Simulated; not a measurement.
# Se2CrCu, r2SCAN: a self-consistent calculation at fixed positions

Program: an electronic-structure code (development build), plane waves with its own PAW datasets. The cell matches entry 1537382 of the Crystallography Open Database, at 1.043 times its volume per atom.

## Input

Lengths are in Å, energies in eV and positions fractional. Keys for the starting density, mixing and convergence are left out.

```yaml
crystal:
  lattice:
    - [3.721206, 0.0, 0.0]
    - [-1.860603, 3.222662, 0.0]
    - [-1.860603, 1.074221, 6.558683]
  atoms:
    - { symbol: Se, position: [0.0, 0.0, 0.0] }
    - { symbol: Se, position: [0.13, 0.87, 0.39] }
    - { symbol: Cr, position: [0.74, 0.26, 0.22] }
    - { symbol: Cu, position: [0.26, 0.74, 0.78] }
kpoints:
  mp_grid: { grid: [6, 6, 3], shift: [0.0, 0.0, 0.0] }
magnetization:
  spin_polarized: false
scf:
  occupations: { method: fermi_dirac }
  lower_state_search: "off"
hamiltonian:
  pseudopotentials: { kind: paw }
  xc: r2scan
basis:
  ecutwfc: 500
```

## Result

- Free energy: -20969.2544 eV per cell, -5242.3136 eV per atom (its zero depends on the PAW datasets)
- Energy extrapolated to zero smearing: -20969.2009 eV per cell
- Valence electrons: 65
- k-points at the start of the run: 34
- Spin: not polarised

Electrons near each atom are the smooth valence density's integral over a sphere (radii in Å: Se 1.40, Cr 1.40, Cu 1.40). The spheres may overlap, only waves up to 11 Å⁻¹ are summed, and the values aren't ionic charges.

| Atom | Electrons |
|---|---|
| Se 1 | 15.24 |
| Se 2 | 15.22 |
| Cr 3 | 13.45 |
| Cu 4 | 18.26 |

Long-wave Fourier components of the smooth valence density, as its integral over the cell times exp(-iG·r), in electrons:

| h k l | d, Å | Re | Im |
|---|---|---|---|
| 0 0 1 | 6.559 | 8.99 | -4.21 |
| 0 0 2 | 3.279 | -9.60 | 13.2 |
| 0 1 0 | 3.180 | 17.5 | 13.4 |
| 1 0 0 | 3.180 | 17.5 | -13.4 |
| 1 -1 -1 | 3.180 | 17.5 | 13.4 |
| 0 1 1 | 3.062 | -13.7 | -10.3 |
| 1 0 -1 | 3.062 | -13.7 | 10.3 |
| 1 -1 0 | 3.062 | -13.7 | -10.3 |
| 0 1 -1 | 2.696 | 21.9 | 0.03 |
| 1 0 1 | 2.696 | 21.9 | -0.03 |
| 1 -1 -2 | 2.696 | 21.9 | 0.03 |
| 0 1 2 | 2.493 | -2.70 | 2.79 |
| 1 0 -2 | 2.493 | -2.70 | -2.79 |
| 1 -1 1 | 2.493 | -2.70 | 2.79 |

This state isn't known to be the ground state.
